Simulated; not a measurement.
# ErInAg2, PBE: a self-consistent calculation at fixed positions

Program: an electronic-structure code (development build), plane waves with its own PAW datasets. The cell is a known structure type with other elements put in, at an estimated volume. It was generated, and needn't be a real material.

## Input

Lengths are in Å, energies in eV and positions fractional. Keys for the starting density, mixing and convergence are left out.

```yaml
crystal:
  lattice:
    - [0.0, 3.464641, 3.464641]
    - [3.464641, 0.0, 3.464641]
    - [3.464641, 3.464641, 0.0]
  atoms:
    - { symbol: Er, position: [0.0, 0.0, 0.0] }
    - { symbol: In, position: [0.5, 0.5, 0.5] }
    - { symbol: Ag, position: [0.25, 0.25, 0.25] }
    - { symbol: Ag, position: [0.75, 0.75, 0.75] }
kpoints:
  mp_grid: { grid: [5, 5, 5], shift: [0.0, 0.0, 0.0] }
magnetization:
  spin_polarized: false
scf:
  occupations: { method: gaussian, width: 0.0192 }
  lower_state_search: "off"
hamiltonian:
  pseudopotentials: { kind: paw }
  xc: pbe
basis:
  ecutwfc: 420
```

## Result

- Free energy: -32865.8695 eV per cell, -8216.4674 eV per atom (its zero depends on the PAW datasets)
- Energy extrapolated to zero smearing: -32865.8648 eV per cell
- Valence electrons: 73
- k-points at the start of the run: 10
- Spin: not polarised

Electrons near each atom are the smooth valence density's integral over a sphere (radii in Å: Er 1.40, In 1.40, Ag 1.40). The spheres may overlap, only waves up to 11 Å⁻¹ are summed, and the values aren't ionic charges.

| Atom | Electrons |
|---|---|
| Er 1 | 20.05 |
| In 2 | 11.48 |
| Ag 3 | 18.12 |
| Ag 4 | 18.12 |

Long-wave Fourier components of the smooth valence density, as its integral over the cell times exp(-iG·r), in electrons:

| h k l | d, Å | Re | Im |
|---|---|---|---|
| 0 0 1 | 4.001 | 7.64 | 0.00 |
| 0 1 0 | 4.001 | 7.64 | 0.00 |
| 1 0 0 | 4.001 | 7.64 | 0.00 |
| 1 1 1 | 4.001 | 7.64 | 0.00 |
| 0 1 1 | 3.465 | -3.43 | 0.00 |
| 1 0 1 | 3.465 | -3.43 | 0.00 |
| 1 1 0 | 3.465 | -3.43 | 0.00 |
| 0 1 -1 | 2.450 | 39.8 | 0.00 |
| 1 0 -1 | 2.450 | 39.8 | 0.00 |
| 1 1 2 | 2.450 | 39.8 | 0.00 |
| 1 -1 0 | 2.450 | 39.8 | 0.00 |
| 1 2 1 | 2.450 | 39.8 | 0.00 |
| 2 1 1 | 2.450 | 39.8 | 0.00 |
| 0 1 2 | 2.089 | 5.79 | 0.00 |

This state isn't known to be the ground state.
